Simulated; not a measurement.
# NiLuO2, PBE0: a self-consistent calculation at fixed positions

Program: an electronic-structure code (development build), plane waves with its own PAW datasets. The cell is a known structure type with other elements put in, at an estimated volume. It was generated, and needn't be a real material.

## Input

Lengths are in Å, energies in eV and positions fractional. Keys for the starting density, mixing and convergence are left out.

```yaml
crystal:
  lattice:
    - [1.807286, 3.130306, 0.0]
    - [-1.807286, 3.130306, 0.0]
    - [0.0, -2.086871, 5.490939]
  atoms:
    - { symbol: Ni, position: [0.0, 0.0, 0.0], spin: 2.0 }
    - { symbol: Lu, position: [0.5, 0.5, 0.5], spin: 0.0 }
    - { symbol: O, position: [0.108, 0.108, 0.324], spin: 0.0 }
    - { symbol: O, position: [0.892, 0.892, 0.676], spin: 0.0 }
kpoints:
  mp_grid: { grid: [6, 6, 4], shift: [0, 0, 0] }
magnetization:
  spin_polarized: true
scf:
  occupations: { method: fermi_dirac }
hamiltonian:
  pseudopotentials: { kind: paw }
  xc: pbe0
basis:
  ecutwfc: 420
```

## Result

- Free energy: -21707.2562 eV per cell, -5426.8141 eV per atom (its zero depends on the PAW datasets)
- Energy extrapolated to zero smearing: -21707.2562 eV per cell
- Valence electrons: 55
- k-points at the start of the run: 47
- Spin: collinear
- Total spin moment of the cell: about 1.0 μB

Electrons near each atom are the smooth valence density's integral over a sphere (radii in Å: Ni 1.38, Lu 1.40, O 0.95). The spheres may overlap, only waves up to 11 Å⁻¹ are summed, and the values aren't ionic charges. The spin moments are the program's own, from other spheres that don't overlap.

| Atom | Electrons | Spin moment, μB |
|---|---|---|
| Ni 1 | 18.14 | 0.93 |
| Lu 2 | 22.83 | 0.00 |
| O 3 | 5.79 | 0.03 |
| O 4 | 5.79 | 0.03 |

Long-wave Fourier components of the smooth valence density, as its integral over the cell times exp(-iG·r), in electrons:

| h k l | d, Å | Re | Im |
|---|---|---|---|
| 0 0 1 | 5.491 | -10.4 | 0.00 |
| 0 1 0 | 3.075 | 3.45 | 0.00 |
| 1 0 0 | 3.075 | 3.45 | 0.00 |
| 1 1 -1 | 3.075 | 3.59 | 0.00 |
| 0 1 -1 | 2.926 | 32.1 | 0.00 |
| 1 0 -1 | 2.926 | 32.1 | 0.00 |
| 1 1 0 | 2.926 | 32.2 | 0.00 |
| 0 0 2 | 2.745 | 24.4 | 0.00 |
| 0 1 1 | 2.492 | 20.4 | 0.00 |
| 1 0 1 | 2.492 | 20.4 | 0.00 |
| 1 1 -2 | 2.492 | 20.4 | 0.00 |
| 0 1 -2 | 2.269 | -9.60 | 0.00 |
| 1 0 -2 | 2.269 | -9.60 | 0.00 |
| 1 1 1 | 2.269 | -9.54 | 0.00 |

This state isn't known to be the ground state.
